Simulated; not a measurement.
# Ti8Te8, LDA: a self-consistent calculation at fixed positions

Program: an electronic-structure code (development build), plane waves with its own PAW datasets. The cell is a slab in vacuum. It was generated, and needn't be a real material.

## Input

Lengths are in Å, energies in eV and positions fractional. Keys for the starting density, mixing and convergence are left out.

```yaml
crystal:
  lattice:
    - [3.891868, 0.0, 0.0]
    - [-0.066508, 6.4019, 0.0]
    - [0.0, 0.0, 27.59286818]
  atoms:
    - { symbol: Ti, position: [0.242361, 0.00402, 0.32020415] }
    - { symbol: Ti, position: [0.714026, 0.993337, 0.44155443] }
    - { symbol: Ti, position: [0.192514, 0.983233, 0.56145735] }
    - { symbol: Ti, position: [0.67167, 0.992986, 0.68156771] }
    - { symbol: Ti, position: [0.237471, 0.498053, 0.316787] }
    - { symbol: Ti, position: [0.704517, 0.490271, 0.44073797] }
    - { symbol: Ti, position: [0.175818, 0.490464, 0.56084262] }
    - { symbol: Ti, position: [0.663783, 0.484236, 0.6815639] }
    - { symbol: Te, position: [0.721658, 0.246737, 0.35883481] }
    - { symbol: Te, position: [0.204612, 0.246313, 0.4779127] }
    - { symbol: Te, position: [0.663645, 0.239192, 0.59945615] }
    - { symbol: Te, position: [0.146049, 0.242242, 0.7229161] }
    - { symbol: Te, position: [0.750398, 0.743331, 0.2770839] }
    - { symbol: Te, position: [0.227945, 0.744844, 0.40080649] }
    - { symbol: Te, position: [0.679591, 0.746718, 0.52162103] }
    - { symbol: Te, position: [0.158938, 0.73435, 0.64333386] }
kpoints:
  mp_grid: { grid: [5, 3, 1], shift: [0.5, 0.0, 0.0] }
magnetization:
  spin_polarized: false
scf:
  occupations: { method: fermi_dirac }
hamiltonian:
  pseudopotentials: { kind: paw }
  xc: lda
basis:
  ecutwfc: 420
efield:
  axis: 3
  dipole_correction: true
```

## Result

- Free energy: -74227.3214 eV per cell, -4639.2076 eV per atom (its zero depends on the PAW datasets)
- Energy extrapolated to zero smearing: -74226.9695 eV per cell
- Valence electrons: 224
- k-points at the start of the run: 8
- Spin: not polarised

Electrons near each atom are the smooth valence density's integral over a sphere (radii in Å: Ti 1.40, Te 1.40). The spheres may overlap, only waves up to 11 Å⁻¹ are summed, and the values aren't ionic charges.

| Atom | Electrons |
|---|---|
| Ti 1 | 10.87 |
| Ti 2 | 11.04 |
| Ti 3 | 11.03 |
| Ti 4 | 10.88 |
| Ti 5 | 10.87 |
| Ti 6 | 11.04 |
| Ti 7 | 11.01 |
| Ti 8 | 10.92 |
| Te 9 | 14.38 |
| Te 10 | 14.39 |
| Te 11 | 14.38 |
| Te 12 | 14.28 |
| Te 13 | 14.26 |
| Te 14 | 14.36 |
| Te 15 | 14.40 |
| Te 16 | 14.38 |

Long-wave Fourier components of the smooth valence density, as its integral over the cell times exp(-iG·r), in electrons:

| h k l | d, Å | Re | Im |
|---|---|---|---|
| 0 0 1 | 27.593 | -147 | 0.43 |
| 0 0 2 | 13.796 | 7.39 | -0.32 |
| 0 0 3 | 9.198 | 46.9 | -0.30 |
| 0 0 4 | 6.898 | -5.96 | 0.87 |
| 0 1 0 | 6.402 | -0.44 | -0.74 |
| 0 1 1 | 6.236 | 18.2 | 1.18 |
| 0 1 -1 | 6.236 | -18.1 | -0.58 |
| 0 1 2 | 5.807 | -0.02 | 0.71 |
| 0 1 -2 | 5.807 | 1.32 | 0.34 |
| 0 0 5 | 5.519 | -28.8 | -0.93 |
| 0 1 3 | 5.254 | -21.3 | -2.15 |
| 0 1 -3 | 5.254 | 20.2 | 0.33 |
| 0 1 4 | 4.692 | 4.01 | 0.37 |
| 0 1 -4 | 4.692 | -4.35 | 0.80 |

This state isn't known to be the ground state.
